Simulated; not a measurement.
# CdHN2O6Rb, revPBE: a self-consistent calculation at fixed positions

Program: an electronic-structure code (development build), plane waves with its own PAW datasets. The cell is a crystal's, with a point defect. It was generated, and needn't be a real material.

## Input

Lengths are in Å, energies in eV and positions fractional. Keys for the starting density, mixing and convergence are left out.

```yaml
crystal:
  lattice:
    - [3.788421, 2.23306, 3.068063]
    - [-3.813871, 2.185146, 3.133875]
    - [-0.05422, -4.587596, 3.22214]
  atoms:
    - { symbol: Cd, position: [0.009754, 0.002279, 0.012122] }
    - { symbol: H, position: [0.016324, 0.079432, 0.460757] }
    - { symbol: "N", position: [0.468846, 0.028685, 0.066062] }
    - { symbol: "N", position: [0.067249, 0.459038, 0.036602] }
    - { symbol: O, position: [0.827441, 0.067765, 0.590988] }
    - { symbol: O, position: [0.584997, 0.836226, 0.064046] }
    - { symbol: O, position: [0.058957, 0.593755, 0.830569] }
    - { symbol: O, position: [0.232867, 0.067416, 0.573215] }
    - { symbol: O, position: [0.568888, 0.235665, 0.068286] }
    - { symbol: O, position: [0.064969, 0.575704, 0.238966] }
    - { symbol: Rb, position: [0.550682, 0.541076, 0.548282] }
kpoints:
  mp_grid: { grid: [4, 4, 3], shift: [0.0, 0.5, 0.5] }
magnetization:
  spin_polarized: false
scf:
  occupations: { method: fermi_dirac }
  lower_state_search: "off"
hamiltonian:
  pseudopotentials: { kind: paw }
  xc: revpbe
basis:
  ecutwfc: 420
```

## Result

- Free energy: -15720.2904 eV per cell, -1429.1173 eV per atom (its zero depends on the PAW datasets)
- Energy extrapolated to zero smearing: -15720.2001 eV per cell
- Valence electrons: 76
- k-points at the start of the run: 24
- Spin: not polarised

Electrons near each atom are the smooth valence density's integral over a sphere (radii in Å: Cd 1.40, H 0.66, N 1.02, O 0.95, Rb 1.40). The spheres may overlap, only waves up to 11 Å⁻¹ are summed, and the values aren't ionic charges.

| Atom | Electrons |
|---|---|
| Cd 1 | 18.45 |
| H 2 | 0.69 |
| N 3 | 6.21 |
| N 4 | 5.50 |
| O 5 | 5.41 |
| O 6 | 6.03 |
| O 7 | 5.72 |
| O 8 | 5.37 |
| O 9 | 5.95 |
| O 10 | 5.80 |
| Rb 11 | 7.46 |

Long-wave Fourier components of the smooth valence density, as its integral over the cell times exp(-iG·r), in electrons:

| h k l | d, Å | Re | Im |
|---|---|---|---|
| 0 0 1 | 5.605 | 21.4 | -1.71 |
| 0 1 0 | 5.398 | 15.4 | -0.57 |
| 1 0 0 | 5.361 | 15.0 | -1.36 |
| 1 0 -1 | 3.911 | 11.7 | -3.18 |
| 0 1 1 | 3.906 | 12.8 | 2.24 |
| 0 1 -1 | 3.870 | 11.7 | 1.10 |
| 1 0 1 | 3.838 | 11.6 | 1.68 |
| 1 1 0 | 3.807 | 6.82 | 4.44 |
| 1 -1 0 | 3.800 | 5.68 | 0.09 |
| 1 -1 -1 | 3.175 | -2.76 | -4.58 |
| 1 1 -1 | 3.159 | -3.84 | 2.56 |
| 1 1 1 | 3.139 | 0.57 | 12.0 |
| 1 -1 1 | 3.117 | -2.66 | 4.60 |
| 0 0 2 | 2.803 | 24.4 | -17.8 |

This state isn't known to be the ground state.
